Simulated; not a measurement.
# YPd2Si2, HSE06: a self-consistent calculation at fixed positions

Program: an electronic-structure code (development build), plane waves with its own PAW datasets. The cell is strained, with displaced atoms. It was generated, and needn't be a real material.

## Input

Lengths are in Å, energies in eV and positions fractional. Keys for the starting density, mixing and convergence are left out.

```yaml
crystal:
  lattice:
    - [0.001191, 3.968292, -0.011673]
    - [4.080793, 0.001191, 0.004682]
    - [2.035406, 1.998667, -5.023506]
  atoms:
    - { symbol: "Y", position: [0.025924, 0.949136, 0.015727] }
    - { symbol: Pd, position: [0.688206, 0.232251, 0.553968] }
    - { symbol: Pd, position: [0.279644, 0.736565, 0.522804] }
    - { symbol: Si, position: [0.364073, 0.345501, 0.263093] }
    - { symbol: Si, position: [0.69389, 0.639033, 0.718766] }
kpoints:
  mp_grid: { grid: [3, 3, 2], shift: [0, 0, 0] }
magnetization:
  spin_polarized: false
scf:
  occupations: { method: fermi_dirac, width: 0.0101 }
hamiltonian:
  pseudopotentials: { kind: paw }
  xc: hse06
basis:
  ecutwfc: 420
```

## Result

The hybrid ran on the mesh above. Its free energy and density were then corrected to a 5×5×4 mesh, by adding the change that a PBE run showed between the two meshes.

- Free energy: -19077.9089 eV per cell, -3815.5818 eV per atom (its zero depends on the PAW datasets)
- Valence electrons: 55
- k-points at the start of the run: 10
- Spin: not polarised

Electrons near each atom are the smooth valence density's integral over a sphere (radii in Å: Y 1.40, Pd 1.40, Si 1.40). The spheres may overlap, only waves up to 11 Å⁻¹ are summed, and the values aren't ionic charges.

| Atom | Electrons |
|---|---|
| Y 1 | 8.83 |
| Pd 2 | 17.96 |
| Pd 3 | 17.99 |
| Si 4 | 3.65 |
| Si 5 | 4.38 |

Long-wave Fourier components of the smooth valence density, as its integral over the cell times exp(-iG·r), in electrons:

| h k l | d, Å | Re | Im |
|---|---|---|---|
| 0 0 1 | 5.020 | -22.2 | 6.45 |
| 0 1 0 | 3.783 | 4.42 | 2.00 |
| 0 1 1 | 3.777 | 6.14 | 0.88 |
| 1 0 1 | 3.698 | 8.54 | -2.06 |
| 1 0 0 | 3.683 | -2.95 | -1.51 |
| 1 1 1 | 2.846 | -15.3 | 1.07 |
| 1 -1 0 | 2.844 | -15.5 | -2.78 |
| 0 1 -1 | 2.591 | 2.86 | 0.97 |
| 0 1 2 | 2.585 | 1.79 | 2.11 |
| 1 0 2 | 2.566 | 3.13 | -0.87 |
| 1 0 -1 | 2.551 | 12.4 | 2.00 |
| 0 0 2 | 2.510 | 20.1 | -10.0 |
| 1 -1 1 | 2.481 | 22.1 | -6.69 |
| 1 1 2 | 2.478 | 22.8 | -5.60 |

This state isn't known to be the ground state.
